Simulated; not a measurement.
# Na2Au2N4, PBE: a self-consistent calculation at fixed positions

Program: an electronic-structure code (development build), plane waves with its own PAW datasets. The cell is a known structure type with other elements put in, at an estimated volume. It was generated, and needn't be a real material.

## Input

Lengths are in Å, energies in eV and positions fractional. Keys for the starting density, mixing and convergence are left out.

```yaml
crystal:
  lattice:
    - [3.986992, 0.0, 0.0]
    - [1.993496, -5.819906, 0.0]
    - [0.0, 0.0, -5.818371]
  atoms:
    - { symbol: Na, position: [0.312, 0.376, 0.75] }
    - { symbol: Na, position: [0.688, 0.624, 0.25] }
    - { symbol: Au, position: [0.984, 0.032, 0.75] }
    - { symbol: Au, position: [0.016, 0.968, 0.25] }
    - { symbol: "N", position: [0.118, 0.764, 0.0] }
    - { symbol: "N", position: [0.882, 0.236, 0.5] }
    - { symbol: "N", position: [0.882, 0.236, 0.0] }
    - { symbol: "N", position: [0.118, 0.764, 0.5] }
kpoints:
  mp_grid: { grid: [5, 3, 3], shift: [0.5, 0.0, 0.5] }
magnetization:
  spin_polarized: false
scf:
  occupations: { method: cold, width: 0.0158 }
  lower_state_search: "off"
hamiltonian:
  pseudopotentials: { kind: paw }
  xc: pbe
basis:
  ecutwfc: 420
```

## Result

- Free energy: -30797.4302 eV per cell, -3849.6788 eV per atom (its zero depends on the PAW datasets)
- Energy extrapolated to zero smearing: -30797.4301 eV per cell
- Valence electrons: 76
- k-points at the start of the run: 16
- Spin: not polarised

Electrons near each atom are the smooth valence density's integral over a sphere (radii in Å: Na 1.40, Au 1.40, N 1.02). The spheres may overlap, only waves up to 11 Å⁻¹ are summed, and the values aren't ionic charges.

| Atom | Electrons |
|---|---|
| Na 1 | 8.31 |
| Na 2 | 8.31 |
| Au 3 | 18.54 |
| Au 4 | 18.54 |
| N 5 | 4.76 |
| N 6 | 4.76 |
| N 7 | 4.76 |
| N 8 | 4.76 |

Long-wave Fourier components of the smooth valence density, as its integral over the cell times exp(-iG·r), in electrons:

| h k l | d, Å | Re | Im |
|---|---|---|---|
| 0 1 0 | 5.820 | 22.1 | 0.00 |
| 0 1 1 | 4.115 | 16.1 | 0.00 |
| 0 1 -1 | 4.115 | -16.1 | 0.00 |
| 1 0 0 | 3.772 | 33.1 | 0.00 |
| 1 1 0 | 3.772 | 33.1 | 0.00 |
| 1 0 1 | 3.165 | 10.1 | 0.00 |
| 1 0 -1 | 3.165 | -10.1 | 0.00 |
| 1 1 1 | 3.165 | -10.1 | 0.00 |
| 1 1 -1 | 3.165 | 10.1 | 0.00 |
| 0 2 0 | 2.910 | 7.95 | 0.00 |
| 0 0 2 | 2.909 | -22.5 | 0.00 |
| 1 2 0 | 2.781 | 24.6 | 0.00 |
| 1 -1 0 | 2.781 | 24.6 | 0.00 |
| 0 2 1 | 2.603 | -4.56 | 0.00 |

This state isn't known to be the ground state.
